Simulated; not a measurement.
# Gd2V2O8, a composed functional: a self-consistent calculation at fixed positions

Program: an electronic-structure code (development build), plane waves with its own PAW datasets. The cell matches entry 4341676 of the Crystallography Open Database, at 1.000 times its volume per atom.

## Input

Lengths are in Å, energies in eV and positions fractional. Keys for the starting density, mixing and convergence are left out.

```yaml
crystal:
  lattice:
    - [-3.6115, 3.6115, 3.1868]
    - [3.6115, -3.6115, 3.1868]
    - [3.6115, 3.6115, -3.1868]
  atoms:
    - { symbol: Gd, position: [0.0, 0.0, 0.0] }
    - { symbol: Gd, position: [0.75, 0.25, 0.5] }
    - { symbol: V, position: [0.5, 0.5, 0.0] }
    - { symbol: V, position: [0.25, 0.75, 0.5] }
    - { symbol: O, position: [0.5057, 0.3521, 0.1536] }
    - { symbol: O, position: [0.1021, 0.4485, 0.3464] }
    - { symbol: O, position: [0.1985, 0.3521, 0.8464] }
    - { symbol: O, position: [0.1021, 0.7557, 0.6536] }
    - { symbol: O, position: [0.2443, 0.8979, 0.3464] }
    - { symbol: O, position: [0.6479, 0.4943, 0.8464] }
    - { symbol: O, position: [0.5515, 0.8979, 0.6536] }
    - { symbol: O, position: [0.6479, 0.8015, 0.1536] }
kpoints:
  mp_grid: { grid: [4, 4, 4], shift: [0.5, 0.5, 0.5] }
magnetization:
  spin_polarized: false
scf:
  occupations: { method: fermi_dirac }
  lower_state_search: "off"
hamiltonian:
  pseudopotentials: { kind: paw }
  xc:
    exchange: { pbe: { weight: 1.0, kappa: 0.508, mu: 0.218 } }
    correlation: pbesol
basis:
  ecutwfc: 420
```

## Result

- Free energy: -29003.8759 eV per cell, -2416.9897 eV per atom (its zero depends on the PAW datasets)
- Energy extrapolated to zero smearing: -29002.9989 eV per cell
- Valence electrons: 110
- k-points at the start of the run: 11
- Spin: not polarised

Electrons near each atom are the smooth valence density's integral over a sphere (radii in Å: Gd 1.40, V 1.40, O 0.95). The spheres may overlap, only waves up to 11 Å⁻¹ are summed, and the values aren't ionic charges.

| Atom | Electrons |
|---|---|
| Gd 1 | 15.61 |
| Gd 2 | 15.61 |
| V 3 | 19.86 |
| V 4 | 19.86 |
| O 5 | 6.10 |
| O 6 | 6.10 |
| O 7 | 6.10 |
| O 8 | 6.10 |
| O 9 | 6.10 |
| O 10 | 6.10 |
| O 11 | 6.10 |
| O 12 | 6.10 |

Long-wave Fourier components of the smooth valence density, as its integral over the cell times exp(-iG·r), in electrons:

| h k l | d, Å | Re | Im |
|---|---|---|---|
| 1 0 -1 | 4.779 | -3.08 | 3.08 |
| 0 1 0 | 4.779 | -3.08 | 3.08 |
| 0 1 -1 | 4.779 | -3.08 | -3.08 |
| 1 0 0 | 4.779 | -3.08 | -3.08 |
| 1 -1 -1 | 3.611 | 55.3 | 0.00 |
| 1 -1 1 | 3.611 | 55.3 | 0.00 |
| 2 -1 -1 | 2.881 | -5.58 | -5.58 |
| 0 1 1 | 2.881 | -5.58 | -5.58 |
| 0 1 -2 | 2.881 | -5.58 | 5.58 |
| 1 0 1 | 2.881 | -5.58 | 5.58 |
| 1 0 -2 | 2.881 | -5.58 | -5.58 |
| 1 -2 0 | 2.881 | -5.58 | 5.58 |
| 1 -2 1 | 2.881 | -5.58 | -5.58 |
| 2 -1 0 | 2.881 | -5.58 | 5.58 |

This state isn't known to be the ground state.
